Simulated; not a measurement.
# N2Ca4, r2SCAN: a self-consistent calculation at fixed positions

Program: an electronic-structure code (development build), plane waves with its own PAW datasets. The cell is strained, with displaced atoms. It was generated, and needn't be a real material.

## Input

Lengths are in Å, energies in eV and positions fractional. Keys for the starting density, mixing and convergence are left out.

```yaml
crystal:
  lattice:
    - [5.235239, 3.114162, -0.000407]
    - [-1.774976, 3.165945, -0.000228]
    - [-1.760181, 1.063407, 5.982289]
  atoms:
    - { symbol: "N", position: [0.968163, 0.041618, 0.974316] }
    - { symbol: "N", position: [0.466496, 0.578296, 0.974215] }
    - { symbol: Ca, position: [0.147346, 0.588164, 0.759262] }
    - { symbol: Ca, position: [0.666, 0.117973, 0.787439] }
    - { symbol: Ca, position: [0.387601, 0.862326, 0.20829] }
    - { symbol: Ca, position: [0.864999, 0.304854, 0.201294] }
kpoints:
  mp_grid: { grid: [3, 5, 3], shift: [0.5, 0.5, 0.5] }
magnetization:
  spin_polarized: false
scf:
  occupations: { method: fermi_dirac, width: 0.0808 }
  lower_state_search: "off"
hamiltonian:
  pseudopotentials: { kind: paw }
  xc: r2scan
basis:
  ecutwfc: 500
```

## Result

- Free energy: -8059.9950 eV per cell, -1343.3325 eV per atom (its zero depends on the PAW datasets)
- Energy extrapolated to zero smearing: -8059.9777 eV per cell
- Valence electrons: 50
- k-points at the start of the run: 23
- Spin: not polarised

Electrons near each atom are the smooth valence density's integral over a sphere (radii in Å: N 1.02, Ca 1.40). The spheres may overlap, only waves up to 11 Å⁻¹ are summed, and the values aren't ionic charges.

| Atom | Electrons |
|---|---|
| N 1 | 4.88 |
| N 2 | 4.81 |
| Ca 3 | 8.62 |
| Ca 4 | 8.87 |
| Ca 5 | 8.64 |
| Ca 6 | 8.70 |

Long-wave Fourier components of the smooth valence density, as the integral over the cell of the density times exp(-iG·r), in electrons:

| h k l | d, Å | Re | Im |
|---|---|---|---|
| 1 0 0 | 6.003 | -0.01 | 1.36 |
| 0 0 1 | 5.982 | 16.6 | 2.02 |
| 1 0 -1 | 4.644 | -0.92 | -0.05 |
| 1 0 1 | 3.922 | -0.25 | 2.80 |
| 0 1 0 | 3.472 | 1.61 | -1.25 |
| 0 1 1 | 3.472 | 1.22 | -3.14 |
| 1 1 0 | 3.105 | 10.8 | -0.71 |
| 1 -1 -1 | 3.038 | 2.95 | 4.57 |
| 2 0 0 | 3.002 | 2.56 | 3.78 |
| 0 0 2 | 2.991 | -13.1 | -0.53 |
| 1 1 1 | 2.974 | -12.9 | -3.34 |
| 1 -1 0 | 2.915 | -15.2 | 10.3 |
| 2 0 -1 | 2.883 | -14.3 | 7.61 |
| 1 0 -2 | 2.876 | 0.94 | 0.67 |

This state isn't known to be the ground state.
